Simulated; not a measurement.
# Th2Br8, r2SCAN: a self-consistent calculation at fixed positions

Program: an electronic-structure code (development build), plane waves with its own PAW datasets. The cell matches entry 1536154 of the Crystallography Open Database, at 1.049 times its volume per atom.

## Input

Lengths are in Å, energies in eV and positions fractional. Keys for the starting density, mixing and convergence are left out.

```yaml
crystal:
  lattice:
    - [-4.544877, 4.544877, 4.029165]
    - [4.544877, -4.544877, 4.029165]
    - [4.544877, 4.544877, -4.029165]
  atoms:
    - { symbol: Th, position: [0.0, 0.0, 0.0] }
    - { symbol: Th, position: [0.75, 0.25, 0.5] }
    - { symbol: Br, position: [0.195, 0.917, 0.278] }
    - { symbol: Br, position: [0.667, 0.889, 0.222] }
    - { symbol: Br, position: [0.639, 0.917, 0.722] }
    - { symbol: Br, position: [0.667, 0.445, 0.778] }
    - { symbol: Br, position: [0.555, 0.333, 0.222] }
    - { symbol: Br, position: [0.083, 0.805, 0.722] }
    - { symbol: Br, position: [0.111, 0.333, 0.778] }
    - { symbol: Br, position: [0.083, 0.361, 0.278] }
kpoints:
  mp_grid: { grid: [3, 3, 3], shift: [0.5, 0.5, 0.5] }
magnetization:
  spin_polarized: false
scf:
  occupations: { method: fermi_dirac }
  lower_state_search: "off"
hamiltonian:
  pseudopotentials: { kind: paw }
  xc: r2scan
basis:
  ecutwfc: 500
```

## Result

- Free energy: -48849.2491 eV per cell, -4884.9249 eV per atom (its zero depends on the PAW datasets)
- Energy extrapolated to zero smearing: -48849.2491 eV per cell
- Valence electrons: 80
- k-points at the start of the run: 6
- Spin: not polarised

Electrons near each atom are the smooth valence density's integral over a sphere (radii in Å: Th 1.40, Br 1.40). The spheres may overlap, only waves up to 11 Å⁻¹ are summed, and the values aren't ionic charges.

| Atom | Electrons |
|---|---|
| Th 1 | 8.67 |
| Th 2 | 8.67 |
| Br 3 | 6.22 |
| Br 4 | 6.22 |
| Br 5 | 6.22 |
| Br 6 | 6.22 |
| Br 7 | 6.22 |
| Br 8 | 6.22 |
| Br 9 | 6.22 |
| Br 10 | 6.22 |

Long-wave Fourier components of the smooth valence density, as its integral over the cell times exp(-iG·r), in electrons:

| h k l | d, Å | Re | Im |
|---|---|---|---|
| 0 1 0 | 6.030 | 10.0 | -10.0 |
| 0 1 -1 | 6.030 | 10.0 | 10.0 |
| 1 0 0 | 6.030 | 10.0 | 10.0 |
| 1 0 -1 | 6.030 | 10.0 | -10.0 |
| 1 -1 1 | 4.545 | 14.5 | 0.00 |
| 1 -1 -1 | 4.545 | 14.5 | 0.00 |
| 0 1 1 | 3.629 | 0.75 | 0.75 |
| 0 1 -2 | 3.629 | 0.75 | -0.75 |
| 1 0 1 | 3.629 | 0.75 | -0.75 |
| 1 0 -2 | 3.629 | 0.75 | 0.75 |
| 1 -2 0 | 3.629 | 0.75 | -0.75 |
| 1 -2 1 | 3.629 | 0.75 | 0.75 |
| 2 -1 0 | 3.629 | 0.75 | -0.75 |
| 2 -1 -1 | 3.629 | 0.75 | 0.75 |

This state isn't known to be the ground state.
